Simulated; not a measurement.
# K2CrBr4, PBE: a self-consistent calculation at fixed positions

Program: an electronic-structure code (development build), plane waves with its own PAW datasets. The cell is a crystal's, with a point defect. It was generated, and needn't be a real material.

## Input

Lengths are in Å, energies in eV and positions fractional. Keys for the starting density, mixing and convergence are left out.

```yaml
crystal:
  lattice:
    - [0.00781, 5.253396, -0.032736]
    - [5.247724, 0.00781, -0.013859]
    - [2.649017, 2.6808, -8.15076]
  atoms:
    - { symbol: K, position: [0.396988, 0.350623, 0.258745], spin: 0.0 }
    - { symbol: Cr, position: [0.648159, 0.662053, 0.706032], spin: 3.0 }
    - { symbol: K, position: [0.001255, 0.995367, 0.99319], spin: 0.0 }
    - { symbol: Br, position: [0.687719, 0.159522, 0.682186], spin: 0.0 }
    - { symbol: Br, position: [0.172245, 0.650887, 0.68982], spin: 0.0 }
    - { symbol: Br, position: [0.367109, 0.855991, 0.278828], spin: 0.0 }
    - { symbol: Br, position: [0.845352, 0.364394, 0.298116], spin: 0.0 }
kpoints:
  mp_grid: { grid: [4, 4, 3], shift: [0.5, 0.5, 0.5] }
magnetization:
  spin_polarized: true
scf:
  occupations: { method: methfessel_paxton, width: 0.0574 }
hamiltonian:
  pseudopotentials: { kind: paw }
  xc: pbe
total_charge: 2
basis:
  ecutwfc: 420
```

## Result

- Free energy: -17596.0474 eV per cell, -2513.7211 eV per atom (its zero depends on the PAW datasets)
- Energy extrapolated to zero smearing: -17596.0464 eV per cell
- Valence electrons: 58
- k-points at the start of the run: 24
- Spin: collinear
- Total spin moment of the cell: about 2.0 μB

Electrons near each atom are the smooth valence density's integral over a sphere (radii in Å: K 1.40, Cr 1.40, Br 1.40). The spheres may overlap, only waves up to 11 Å⁻¹ are summed, and the values aren't ionic charges. The spin moments are the program's own, from other spheres that don't overlap.

| Atom | Electrons | Spin moment, μB |
|---|---|---|
| K 1 | 8.11 | -0.05 |
| Cr 2 | 12.60 | 3.42 |
| K 3 | 7.76 | 0.00 |
| Br 4 | 5.92 | -0.22 |
| Br 5 | 5.94 | -0.17 |
| Br 6 | 5.90 | -0.46 |
| Br 7 | 5.90 | -0.46 |

Long-wave Fourier components of the smooth valence density, as its integral over the cell times exp(-iG·r), in electrons:

| h k l | d, Å | Re | Im |
|---|---|---|---|
| 0 0 1 | 8.127 | -3.81 | 3.99 |
| 1 0 1 | 5.017 | -4.01 | -2.88 |
| 0 1 1 | 5.002 | -5.47 | -3.05 |
| 0 1 0 | 4.986 | -3.58 | 4.43 |
| 1 0 0 | 4.981 | -5.57 | 5.54 |
| 0 0 2 | 4.064 | -22.9 | -6.65 |
| 1 0 2 | 3.795 | 20.7 | 0.11 |
| 0 1 2 | 3.779 | 19.8 | -0.82 |
| 0 1 -1 | 3.760 | 21.1 | 0.10 |
| 1 0 -1 | 3.748 | 19.1 | -2.66 |
| 1 1 1 | 3.718 | 6.71 | 0.36 |
| 1 -1 0 | 3.707 | 6.56 | 0.04 |
| 1 1 2 | 3.397 | 6.92 | 4.81 |
| 1 -1 1 | 3.379 | 3.18 | 4.11 |

This state isn't known to be the ground state.
